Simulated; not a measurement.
# La2Ni4, a composed functional: a self-consistent calculation at fixed positions

Program: an electronic-structure code (development build), plane waves with its own PAW datasets. The cell matches entry 4031684 of the Crystallography Open Database, at 1.011 times its volume per atom.

## Input

Lengths are in Å, energies in eV and positions fractional. Keys for the starting density, mixing and convergence are left out.

```yaml
crystal:
  lattice:
    - [0.0, 3.66969184, 3.66969184]
    - [3.66969184, 0.0, 3.66969184]
    - [3.66969184, 3.66969184, 0.0]
  atoms:
    - { symbol: La, position: [0.0, 0.0, 0.0] }
    - { symbol: La, position: [0.25, 0.25, 0.25] }
    - { symbol: Ni, position: [0.625, 0.625, 0.625] }
    - { symbol: Ni, position: [0.125, 0.625, 0.625] }
    - { symbol: Ni, position: [0.625, 0.625, 0.125] }
    - { symbol: Ni, position: [0.625, 0.125, 0.625] }
kpoints:
  mp_grid: { grid: [4, 4, 4], shift: [0.0, 0.0, 0.0] }
magnetization:
  spin_polarized: false
scf:
  occupations: { method: fermi_dirac }
  lower_state_search: "off"
hamiltonian:
  pseudopotentials: { kind: paw }
  xc: { exchange: rpbe, correlation: pbe }
basis:
  ecutwfc: 420
```

## Result

- Free energy: -35900.2671 eV per cell, -5983.3778 eV per atom (its zero depends on the PAW datasets)
- Energy extrapolated to zero smearing: -35900.2088 eV per cell
- Valence electrons: 94
- k-points at the start of the run: 8
- Spin: not polarised

Electrons near each atom are the smooth valence density's integral over a sphere (radii in Å: La 1.40, Ni 1.38). The spheres may overlap, only waves up to 11 Å⁻¹ are summed, and the values aren't ionic charges.

| Atom | Electrons |
|---|---|
| La 1 | 8.49 |
| La 2 | 8.49 |
| Ni 3 | 17.68 |
| Ni 4 | 17.68 |
| Ni 5 | 17.68 |
| Ni 6 | 17.68 |

Long-wave Fourier components of the smooth valence density, as its integral over the cell times exp(-iG·r), in electrons:

| h k l | d, Å | Re | Im |
|---|---|---|---|
| 0 1 0 | 4.237 | -15.6 | 15.6 |
| 1 0 0 | 4.237 | -15.6 | 15.6 |
| 0 0 1 | 4.237 | -15.6 | 15.6 |
| 1 1 1 | 4.237 | -15.6 | -15.6 |
| 0 1 -1 | 2.595 | 5.96 | 0.00 |
| 1 0 -1 | 2.595 | 5.96 | 0.00 |
| 1 2 1 | 2.595 | 5.96 | 0.00 |
| 1 -1 0 | 2.595 | 5.96 | 0.00 |
| 2 1 1 | 2.595 | 5.96 | 0.00 |
| 1 1 2 | 2.595 | 5.96 | 0.00 |
| 0 2 1 | 2.213 | 18.0 | 18.0 |
| 1 2 0 | 2.213 | 18.0 | 18.0 |
| 1 -1 1 | 2.213 | 18.0 | -18.0 |
| 1 -1 -1 | 2.213 | 18.0 | 18.0 |

This state isn't known to be the ground state.
